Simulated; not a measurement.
# Sm2Te2, PBE +U: a self-consistent calculation at fixed positions

Program: an electronic-structure code (development build), plane waves with its own PAW datasets. The cell matches entry 9008722 of the Crystallography Open Database, at 0.964 times its volume per atom.

## Input

Lengths are in Å, energies in eV and positions fractional. Keys for the starting density, mixing and convergence are left out.

```yaml
crystal:
  lattice:
    - [3.25682392, 6.51364784, 3.25682392]
    - [3.25682392, 0.0, 3.25682392]
    - [-3.25682392, 0.0, 3.25682392]
  atoms:
    - { symbol: Sm, position: [0.0, 0.0, 0.0] }
    - { symbol: Sm, position: [0.5, 0.0, 0.5] }
    - { symbol: Te, position: [0.0, 0.5, 0.5] }
    - { symbol: Te, position: [0.5, 0.5, 0.0] }
kpoints:
  mp_grid: { grid: [3, 5, 4], shift: [0.5, 0.5, 0.5] }
magnetization:
  spin_polarized: true
scf:
  occupations: { method: fermi_dirac }
hamiltonian:
  pseudopotentials: { kind: paw }
  xc: pbe
  hubbard:
    projectors: all-electron-ortho-atomic
    sites: [{ species: Sm, l: f, u_eff: 2.32 }]
basis:
  ecutwfc: 420
```

## Result

- Free energy: -30455.1053 eV per cell, -7613.7763 eV per atom (its zero depends on the PAW datasets)
- Energy extrapolated to zero smearing: -30455.0795 eV per cell
- Valence electrons: 64
- k-points at the start of the run: 16
- Spin: collinear
- Total spin moment of the cell: about 12.0 μB

Electrons near each atom are the smooth valence density's integral over a sphere (radii in Å: Sm 1.40, Te 1.40). The spheres may overlap, only waves up to 11 Å⁻¹ are summed, and the values aren't ionic charges. The spin moments are the program's own, from other spheres that don't overlap.

| Atom | Electrons | Spin moment, μB |
|---|---|---|
| Sm 1 | 13.76 | 5.85 |
| Sm 2 | 13.76 | 5.85 |
| Te 3 | 14.25 | -0.06 |
| Te 4 | 14.25 | -0.06 |

Long-wave Fourier components of the smooth valence density, as its integral over the cell times exp(-iG·r), in electrons:

| h k l | d, Å | Re | Im |
|---|---|---|---|
| 0 1 0 | 3.761 | -1.37 | 0.00 |
| 1 0 1 | 3.761 | -1.37 | 0.00 |
| 1 0 -1 | 3.761 | -1.37 | 0.00 |
| 2 1 0 | 3.761 | -1.37 | 0.00 |
| 1 1 1 | 3.257 | 39.2 | 0.00 |
| 1 1 -1 | 3.257 | 39.2 | 0.00 |
| 2 0 0 | 3.257 | 39.2 | 0.00 |
| 0 0 2 | 2.303 | 27.3 | 0.00 |
| 1 -1 1 | 2.303 | 27.3 | 0.00 |
| 1 -1 -1 | 2.303 | 27.3 | 0.00 |
| 3 1 1 | 2.303 | 27.3 | 0.00 |
| 2 2 0 | 2.303 | 27.3 | 0.00 |
| 3 1 -1 | 2.303 | 27.3 | 0.00 |
| 0 1 2 | 1.964 | -1.28 | 0.00 |

This state isn't known to be the ground state. An open f shell has many self-consistent states, and a run often ends in a higher one.
